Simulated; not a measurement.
# Y2Ge2Al2, LDA with spin-orbit coupling: a self-consistent calculation at fixed positions

Program: an electronic-structure code (development build), plane waves with its own PAW datasets. The cell is strained, with displaced atoms. It was generated, and needn't be a real material.

## Input

Lengths are in Å, energies in eV and positions fractional. Keys for the starting density, mixing and convergence are left out.

```yaml
crystal:
  lattice:
    - [4.101779, -0.00023, -0.000673]
    - [2.051186, -5.280133, 0.001567]
    - [0.000957, 0.002102, -5.829532]
  atoms:
    - { symbol: "Y", position: [0.293342, 0.39981, 0.773945] }
    - { symbol: "Y", position: [0.68449, 0.620997, 0.244372] }
    - { symbol: Ge, position: [0.57308, 0.803177, 0.757317] }
    - { symbol: Ge, position: [0.366115, 0.201872, 0.241251] }
    - { symbol: Al, position: [0.98543, 0.015566, 0.014586] }
    - { symbol: Al, position: [0.049736, 0.987185, 0.522631] }
kpoints:
  mp_grid: { grid: [5, 4, 3], shift: [0.5, 0.5, 0.0] }
magnetization:
  noncollinear: true
  spin_orbit: true
scf:
  occupations: { method: fermi_dirac }
hamiltonian:
  pseudopotentials: { kind: paw_fr }
  xc: lda
basis:
  ecutwfc: 420
```

## Result

- Free energy: -16953.7606 eV per cell, -2825.6268 eV per atom (its zero depends on the PAW datasets)
- Energy extrapolated to zero smearing: -16953.7228 eV per cell
- Valence electrons: 56
- k-points at the start of the run: 30
- Spin: spinor wavefunctions, with every site's spin moment under 0.01 μB

Electrons near each atom are the smooth valence density's integral over a sphere (radii in Å: Y 1.40, Ge 1.40, Al 1.40). The spheres may overlap, only waves up to 11 Å⁻¹ are summed, and the values aren't ionic charges.

| Atom | Electrons |
|---|---|
| Y 1 | 8.90 |
| Y 2 | 8.91 |
| Ge 3 | 13.19 |
| Ge 4 | 13.16 |
| Al 5 | 2.12 |
| Al 6 | 2.08 |

Long-wave Fourier components of the smooth valence density, as its integral over the cell times exp(-iG·r), in electrons:

| h k l | d, Å | Re | Im |
|---|---|---|---|
| 0 0 1 | 5.830 | 2.90 | 0.01 |
| 0 1 0 | 5.280 | -1.54 | 0.69 |
| 0 1 -1 | 3.915 | 11.7 | -0.62 |
| 0 1 1 | 3.912 | -13.0 | -0.87 |
| 1 1 0 | 3.824 | -20.3 | -3.47 |
| 1 0 0 | 3.823 | -19.5 | -3.90 |
| 1 0 1 | 3.198 | -2.56 | -2.11 |
| 1 1 1 | 3.197 | -0.32 | 2.67 |
| 1 1 -1 | 3.197 | -2.03 | -1.35 |
| 1 0 -1 | 3.196 | 0.46 | 0.98 |
| 0 0 2 | 2.915 | -28.1 | 0.73 |
| 1 2 0 | 2.671 | 13.3 | 0.26 |
| 1 -1 0 | 2.671 | 13.9 | 2.21 |
| 0 2 0 | 2.640 | -12.5 | 0.25 |

This state isn't known to be the ground state.
